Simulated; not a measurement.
# Er2Ag4, PBE: a self-consistent calculation at fixed positions

Program: an electronic-structure code (development build), plane waves with its own PAW datasets. The cell matches entry 1509791 of the Crystallography Open Database, at 0.991 times its volume per atom.

## Input

Lengths are in Å, energies in eV and positions fractional. Keys for the starting density, mixing and convergence are left out.

```yaml
crystal:
  lattice:
    - [0.0, 0.0, 9.13115628]
    - [-3.65684914, 3.65684914, 0.0]
    - [1.82842457, 1.82842457, -4.56557814]
  atoms:
    - { symbol: Er, position: [0.0, 0.0, 0.0], spin: 3.0 }
    - { symbol: Er, position: [0.5, 0.5, 0.0], spin: -3.0 }
    - { symbol: Ag, position: [0.333, 0.0, 0.0] }
    - { symbol: Ag, position: [0.833, 0.5, 0.0] }
    - { symbol: Ag, position: [0.167, 0.5, 0.0] }
    - { symbol: Ag, position: [0.667, 0.0, 0.0] }
kpoints:
  mp_grid: { grid: [4, 4, 7], shift: [0.5, 0.0, 0.0] }
magnetization:
  spin_polarized: true
scf:
  occupations: { method: fermi_dirac }
hamiltonian:
  pseudopotentials: { kind: paw }
  xc: pbe
basis:
  ecutwfc: 420
```

## Result

- Free energy: -54538.4779 eV per cell, -9089.7463 eV per atom (its zero depends on the PAW datasets)
- Energy extrapolated to zero smearing: -54538.3297 eV per cell
- Valence electrons: 120
- k-points at the start of the run: 56 (the crystal's symmetry wasn't imposed)
- Spin: collinear
- Total spin moment of the cell: about 0.0 μB

Electrons near each atom are the smooth valence density's integral over a sphere (radii in Å: Er 1.40, Ag 1.40). The spheres may overlap, only waves up to 11 Å⁻¹ are summed, and the values aren't ionic charges. The spin moments are the program's own, from other spheres that don't overlap.

| Atom | Electrons | Spin moment, μB |
|---|---|---|
| Er 1 | 19.98 | 2.58 |
| Er 2 | 19.98 | -2.58 |
| Ag 3 | 18.14 | 0.00 |
| Ag 4 | 18.14 | 0.00 |
| Ag 5 | 18.14 | 0.00 |
| Ag 6 | 18.14 | 0.00 |

Long-wave Fourier components of the smooth valence density, as its integral over the cell times exp(-iG·r), in electrons:

| h k l | d, Å | Re | Im |
|---|---|---|---|
| 2 0 -1 | 4.566 | 3.98 | 0.00 |
| 1 1 0 | 3.395 | 3.79 | 0.00 |
| 1 1 -1 | 3.395 | 3.78 | 0.00 |
| 1 -1 0 | 3.395 | 3.78 | 0.00 |
| 1 -1 -1 | 3.395 | 3.78 | 0.00 |
| 0 0 1 | 2.586 | 70.6 | 0.00 |
| 0 2 0 | 2.586 | 70.6 | 0.00 |
| 3 1 -2 | 2.339 | 64.2 | 0.00 |
| 3 1 -1 | 2.339 | 64.2 | 0.00 |
| 3 -1 -2 | 2.339 | 64.2 | 0.00 |
| 3 -1 -1 | 2.339 | 64.2 | 0.00 |
| 4 0 -2 | 2.283 | 4.03 | 0.00 |
| 2 0 0 | 2.250 | 3.84 | 0.00 |
| 2 0 -2 | 2.250 | 3.84 | 0.00 |

This state isn't known to be the ground state. An open f shell has many self-consistent states, and a run often ends in a higher one.
